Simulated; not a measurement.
# Pr2Pd2K2O6, PBE: a self-consistent calculation at fixed positions

Program: an electronic-structure code (development build), plane waves with its own PAW datasets. The cell matches entry 4307587 of the Crystallography Open Database, at 0.989 times its volume per atom.

## Input

Lengths are in Å, energies in eV and positions fractional. Keys for the starting density, mixing and convergence are left out.

```yaml
crystal:
  lattice:
    - [0.0, 3.943492, 0.0]
    - [6.607362, -1.971746, 0.0]
    - [1.924545, 0.0, -7.104095]
  atoms:
    - { symbol: Pr, position: [0.65052, 0.30104, 0.91897] }
    - { symbol: Pr, position: [0.34948, 0.69896, 0.08103] }
    - { symbol: Pd, position: [0.00665, 0.0133, 0.22254] }
    - { symbol: Pd, position: [0.99335, 0.9867, 0.77746] }
    - { symbol: K, position: [0.35751, 0.71502, 0.56441] }
    - { symbol: K, position: [0.64249, 0.28498, 0.43559] }
    - { symbol: O, position: [0.8322, 0.6644, 0.867] }
    - { symbol: O, position: [0.1678, 0.3356, 0.133] }
    - { symbol: O, position: [0.4938, 0.9876, 0.8011] }
    - { symbol: O, position: [0.5062, 0.0124, 0.1989] }
    - { symbol: O, position: [0.1515, 0.303, 0.7199] }
    - { symbol: O, position: [0.8485, 0.697, 0.2801] }
kpoints:
  mp_grid: { grid: [5, 3, 3], shift: [0.5, 0.5, 0.5] }
magnetization:
  spin_polarized: false
scf:
  occupations: { method: fermi_dirac }
  lower_state_search: "off"
hamiltonian:
  pseudopotentials: { kind: paw }
  xc: pbe
basis:
  ecutwfc: 420
```

## Result

- Free energy: -34302.5329 eV per cell, -2858.5444 eV per atom (its zero depends on the PAW datasets)
- Energy extrapolated to zero smearing: -34302.0864 eV per cell
- Valence electrons: 116
- k-points at the start of the run: 23
- Spin: not polarised

Electrons near each atom are the smooth valence density's integral over a sphere (radii in Å: Pr 1.40, Pd 1.40, K 1.40, O 0.95). The spheres may overlap, only waves up to 11 Å⁻¹ are summed, and the values aren't ionic charges.

| Atom | Electrons |
|---|---|
| Pr 1 | 10.44 |
| Pr 2 | 10.44 |
| Pd 3 | 17.74 |
| Pd 4 | 17.74 |
| K 5 | 7.89 |
| K 6 | 7.89 |
| O 7 | 5.64 |
| O 8 | 5.64 |
| O 9 | 5.73 |
| O 10 | 5.73 |
| O 11 | 5.63 |
| O 12 | 5.63 |

Long-wave Fourier components of the smooth valence density, as its integral over the cell times exp(-iG·r), in electrons:

| h k l | d, Å | Re | Im |
|---|---|---|---|
| 0 0 1 | 7.104 | 19.3 | 0.00 |
| 0 1 0 | 6.378 | 24.1 | 0.00 |
| 0 1 1 | 5.517 | 6.54 | 0.00 |
| 0 1 -1 | 4.228 | 0.69 | 0.00 |
| 1 0 0 | 3.768 | 11.6 | 0.00 |
| 1 -1 0 | 3.768 | 11.6 | 0.00 |
| 0 0 2 | 3.552 | -27.1 | 0.00 |
| 0 1 2 | 3.519 | -26.2 | 0.00 |
| 1 0 1 | 3.440 | 2.24 | 0.00 |
| 1 -1 -1 | 3.440 | 2.24 | 0.00 |
| 0 2 1 | 3.243 | -1.01 | 0.00 |
| 1 0 -1 | 3.227 | 3.88 | 0.00 |
| 1 -1 1 | 3.227 | 3.88 | 0.00 |
| 0 2 0 | 3.189 | 1.92 | 0.00 |

This state isn't known to be the ground state.
